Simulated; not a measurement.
# Cu2F4, r2SCAN: a self-consistent calculation at fixed positions

Program: an electronic-structure code (development build), plane waves with its own PAW datasets. The cell is a known structure type with other elements put in, at an estimated volume. It was generated, and needn't be a real material.

## Input

Lengths are in Å, energies in eV and positions fractional. Keys for the starting density, mixing and convergence are left out.

```yaml
crystal:
  lattice:
    - [4.79569679, 0.0, 0.0]
    - [0.0, 4.79569679, 0.0]
    - [0.0, 0.0, 3.15245933]
  atoms:
    - { symbol: Cu, position: [0.0, 0.0, 0.0], spin: 1.0 }
    - { symbol: Cu, position: [0.5, 0.5, 0.5], spin: 1.0 }
    - { symbol: F, position: [0.304, 0.304, 0.0] }
    - { symbol: F, position: [0.696, 0.696, 0.0] }
    - { symbol: F, position: [0.804, 0.196, 0.5] }
    - { symbol: F, position: [0.196, 0.804, 0.5] }
kpoints:
  mp_grid: { grid: [4, 4, 6], shift: [0.0, 0.0, 0.0] }
magnetization:
  spin_polarized: true
scf:
  occupations: { method: fermi_dirac }
hamiltonian:
  pseudopotentials: { kind: paw }
  xc: r2scan
basis:
  ecutwfc: 500
```

## Result

- Free energy: -16500.4377 eV per cell, -2750.0729 eV per atom (its zero depends on the PAW datasets)
- Energy extrapolated to zero smearing: -16500.3899 eV per cell
- Valence electrons: 66
- k-points at the start of the run: 24
- Spin: collinear
- Total spin moment of the cell: about 2.0 μB

Electrons near each atom are the smooth valence density's integral over a sphere (radii in Å: Cu 1.40, F 0.96). The spheres may overlap, only waves up to 11 Å⁻¹ are summed, and the values aren't ionic charges. The spin moments are the program's own, from other spheres that don't overlap.

| Atom | Electrons | Spin moment, μB |
|---|---|---|
| Cu 1 | 18.41 | 0.77 |
| Cu 2 | 18.41 | 0.77 |
| F 3 | 6.74 | 0.12 |
| F 4 | 6.74 | 0.12 |
| F 5 | 6.74 | 0.12 |
| F 6 | 6.74 | 0.12 |

Long-wave Fourier components of the smooth valence density, as its integral over the cell times exp(-iG·r), in electrons:

| h k l | d, Å | Re | Im |
|---|---|---|---|
| 1 1 0 | 3.391 | 32.6 | 0.00 |
| 1 -1 0 | 3.391 | 32.6 | 0.00 |
| 0 1 1 | 2.634 | 20.3 | 0.00 |
| 0 1 -1 | 2.634 | 20.3 | 0.00 |
| 1 0 1 | 2.634 | 20.3 | 0.00 |
| 1 0 -1 | 2.634 | 20.3 | 0.00 |
| 0 2 0 | 2.398 | 11.1 | 0.00 |
| 2 0 0 | 2.398 | 11.1 | 0.00 |
| 1 1 1 | 2.309 | -16.3 | 0.00 |
| 1 1 -1 | 2.309 | -16.3 | 0.00 |
| 1 -1 1 | 2.309 | 16.3 | 0.00 |
| 1 -1 -1 | 2.309 | 16.3 | 0.00 |
| 1 2 0 | 2.145 | 10.2 | 0.00 |
| 1 -2 0 | 2.145 | -10.2 | 0.00 |

This state isn't known to be the ground state.
